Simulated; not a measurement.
# Ba2CaOsO6, PBE: a self-consistent calculation at fixed positions

Program: an electronic-structure code (development build), plane waves with its own PAW datasets. The cell is a slab in vacuum. It was generated, and needn't be a real material.

## Input

Lengths are in Å, energies in eV and positions fractional. Keys for the starting density, mixing and convergence are left out.

```yaml
crystal:
  lattice:
    - [5.902685, 0.0, 0.0]
    - [2.991129, 5.149323, 0.0]
    - [0.0, 0.0, 18.88328711]
  atoms:
    - { symbol: Ba, position: [0.477901, 0.442269, 0.54653633] }
    - { symbol: Ba, position: [0.749258, 0.796117, 0.41057625] }
    - { symbol: Ca, position: [0.765512, 0.816752, 0.5960109] }
    - { symbol: Os, position: [0.139464, 0.143697, 0.46212649] }
    - { symbol: O, position: [0.410181, 0.970037, 0.52573194] }
    - { symbol: O, position: [0.288348, 0.2882, 0.40398911] }
    - { symbol: O, position: [0.82598, 0.276126, 0.42155189] }
    - { symbol: O, position: [0.907316, 0.974259, 0.53953932] }
    - { symbol: O, position: [0.947045, 0.433679, 0.52887254] }
    - { symbol: O, position: [0.288692, 0.787896, 0.4185584] }
kpoints:
  mp_grid: { grid: [4, 4, 1], shift: [0.5, 0.5, 0.0] }
magnetization:
  spin_polarized: false
scf:
  occupations: { method: fermi_dirac }
hamiltonian:
  pseudopotentials: { kind: paw }
  xc: pbe
basis:
  ecutwfc: 420
efield:
  axis: 3
  dipole_correction: true
```

## Result

- Free energy: -28507.1934 eV per cell, -2850.7193 eV per atom (its zero depends on the PAW datasets)
- Energy extrapolated to zero smearing: -28507.0588 eV per cell
- Valence electrons: 82
- k-points at the start of the run: 8
- Spin: not polarised

Electrons near each atom are the smooth valence density's integral over a sphere (radii in Å: Ba 1.40, Ca 1.40, Os 1.40, O 0.95). The spheres may overlap, only waves up to 11 Å⁻¹ are summed, and the values aren't ionic charges.

| Atom | Electrons |
|---|---|
| Ba 1 | 7.34 |
| Ba 2 | 7.34 |
| Ca 3 | 9.07 |
| Os 4 | 15.82 |
| O 5 | 5.74 |
| O 6 | 5.60 |
| O 7 | 5.70 |
| O 8 | 5.65 |
| O 9 | 5.65 |
| O 10 | 5.54 |

Long-wave Fourier components of the smooth valence density, as its integral over the cell times exp(-iG·r), in electrons:

| h k l | d, Å | Re | Im |
|---|---|---|---|
| 0 0 1 | 18.883 | -73.8 | -6.20 |
| 0 0 2 | 9.442 | 52.5 | 10.1 |
| 0 0 3 | 6.294 | -26.1 | -9.85 |
| 0 1 0 | 5.149 | 11.8 | -4.65 |
| 1 1 0 | 5.138 | -9.31 | -10.7 |
| 1 0 0 | 5.104 | 7.57 | -0.40 |
| 0 1 1 | 4.968 | -16.2 | 4.68 |
| 0 1 -1 | 4.968 | -5.61 | 6.27 |
| 1 1 1 | 4.958 | 1.70 | 10.5 |
| 1 1 -1 | 4.958 | 13.5 | 11.6 |
| 1 0 1 | 4.927 | -14.4 | -0.17 |
| 1 0 -1 | 4.927 | -0.42 | 2.97 |
| 0 0 4 | 4.721 | 2.76 | 5.67 |
| 0 1 2 | 4.521 | 17.6 | -5.69 |

This state isn't known to be the ground state.
